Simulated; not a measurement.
# FeSnCu2S4, PBEsol: a self-consistent calculation at fixed positions

Program: an electronic-structure code (development build), plane waves with its own PAW datasets. The cell is a crystal's, with a point defect. It was generated, and needn't be a real material. It carries a charge of -1 e.

## Input

Lengths are in Å, energies in eV and positions fractional. Keys for the starting density, mixing and convergence are left out.

```yaml
crystal:
  lattice:
    - [0.096612, 5.392893, 0.063199]
    - [5.319845, 0.096612, 0.069715]
    - [2.639758, 2.682682, -5.262975]
  atoms:
    - { symbol: Fe, position: [0.012941, 0.004407, 0.001645] }
    - { symbol: Sn, position: [0.448854, 0.513352, 0.031727] }
    - { symbol: Cu, position: [0.265959, 0.738842, 0.483556] }
    - { symbol: S, position: [0.736601, 0.256486, 0.503578] }
    - { symbol: Cu, position: [0.376453, 0.386508, 0.740414] }
    - { symbol: S, position: [0.601356, 0.124557, 0.272087] }
    - { symbol: S, position: [0.926664, 0.859313, 0.73878] }
    - { symbol: S, position: [0.124847, 0.600789, 0.261793] }
kpoints:
  mp_grid: { grid: [4, 4, 4], shift: [0.0, 0.0, 0.5] }
magnetization:
  spin_polarized: false
scf:
  occupations: { method: fermi_dirac }
  lower_state_search: "off"
hamiltonian:
  pseudopotentials: { kind: paw }
  xc: pbesol
total_charge: -1
basis:
  ecutwfc: 420
```

## Result

- Free energy: -27100.8875 eV per cell, -3387.6109 eV per atom (its zero depends on the PAW datasets)
- Energy extrapolated to zero smearing: -27100.7452 eV per cell
- Valence electrons: 93
- k-points at the start of the run: 32
- Spin: not polarised

Electrons near each atom are the smooth valence density's integral over a sphere (radii in Å: Fe 1.40, Sn 1.40, Cu 1.40, S 1.32). The spheres may overlap, only waves up to 11 Å⁻¹ are summed, and the values aren't ionic charges.

| Atom | Electrons |
|---|---|
| Fe 1 | 15.58 |
| Sn 2 | 12.98 |
| Cu 3 | 19.01 |
| S 4 | 5.42 |
| Cu 5 | 18.95 |
| S 6 | 5.49 |
| S 7 | 5.38 |
| S 8 | 6.02 |

Long-wave Fourier components of the smooth valence density, as the integral over the cell of the density times exp(-iG·r), in electrons:

| h k l | d, Å | Re | Im |
|---|---|---|---|
| 0 0 1 | 5.327 | 1.35 | 8.77 |
| 1 0 0 | 4.854 | -7.26 | -27.7 |
| 0 1 0 | 4.806 | -8.94 | 4.92 |
| 1 0 1 | 4.766 | 13.3 | 2.65 |
| 0 1 1 | 4.709 | 14.3 | -18.8 |
| 1 1 1 | 3.854 | -9.39 | -1.13 |
| 1 -1 0 | 3.719 | 14.6 | 4.93 |
| 1 1 0 | 3.175 | 38.7 | 23.7 |
| 1 1 2 | 3.072 | 36.8 | -22.9 |
| 1 -1 1 | 3.052 | 36.5 | 22.6 |
| 1 -1 -1 | 3.046 | 34.2 | -21.6 |
| 1 0 -1 | 2.997 | -0.52 | 15.2 |
| 0 1 -1 | 2.988 | -3.93 | -3.49 |
| 1 0 2 | 2.935 | 11.7 | -2.52 |

This state isn't known to be the ground state. Spin polarisation was switched off, and a magnetic state may lie much lower.
